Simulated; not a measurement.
# SnTiPt, r2SCAN: a self-consistent calculation at fixed positions

Program: an electronic-structure code (development build), plane waves with its own PAW datasets. The cell matches entry 1522660 of the Crystallography Open Database, at 1.010 times its volume per atom.

## Input

Lengths are in Å, energies in eV and positions fractional. Keys for the starting density, mixing and convergence are left out.

```yaml
crystal:
  lattice:
    - [0.0, 3.089809, 3.089809]
    - [3.089809, 0.0, 3.089809]
    - [3.089809, 3.089809, 0.0]
  atoms:
    - { symbol: Sn, position: [0.5, 0.5, 0.5] }
    - { symbol: Ti, position: [0.0, 0.0, 0.0] }
    - { symbol: Pt, position: [0.25, 0.25, 0.25] }
kpoints:
  mp_grid: { grid: [5, 5, 5], shift: [0.0, 0.0, 0.0] }
magnetization:
  spin_polarized: false
scf:
  occupations: { method: gaussian, width: 0.1837 }
  lower_state_search: "off"
hamiltonian:
  pseudopotentials: { kind: paw }
  xc: r2scan
basis:
  ecutwfc: 500
```

## Result

- Free energy: -21082.6175 eV per cell, -7027.5392 eV per atom (its zero depends on the PAW datasets)
- Energy extrapolated to zero smearing: -21082.6175 eV per cell
- Valence electrons: 44
- k-points at the start of the run: 10
- Spin: not polarised

Electrons near each atom are the smooth valence density's integral over a sphere (radii in Å: Sn 1.40, Ti 1.40, Pt 1.40). The spheres may overlap, only waves up to 11 Å⁻¹ are summed, and the values aren't ionic charges.

| Atom | Electrons |
|---|---|
| Sn 1 | 12.49 |
| Ti 2 | 10.80 |
| Pt 3 | 17.33 |

Long-wave Fourier components of the smooth valence density, as the integral over the cell of the density times exp(-iG·r), in electrons:

| h k l | d, Å | Re | Im |
|---|---|---|---|
| 0 0 1 | 3.568 | -1.15 | -12.5 |
| 0 1 0 | 3.568 | -1.15 | -12.5 |
| 1 0 0 | 3.568 | -1.15 | -12.5 |
| 1 1 1 | 3.568 | -1.15 | 12.5 |
| 0 1 1 | 3.090 | 4.58 | 0.00 |
| 1 0 1 | 3.090 | 4.58 | 0.00 |
| 1 1 0 | 3.090 | 4.58 | 0.00 |
| 0 1 -1 | 2.185 | 18.5 | 0.00 |
| 1 0 -1 | 2.185 | 18.5 | 0.00 |
| 1 1 2 | 2.185 | 18.5 | 0.00 |
| 1 2 1 | 2.185 | 18.5 | 0.00 |
| 1 -1 0 | 2.185 | 18.5 | 0.00 |
| 2 1 1 | 2.185 | 18.5 | 0.00 |
| 0 1 2 | 1.863 | -0.35 | 5.42 |

This state isn't known to be the ground state.
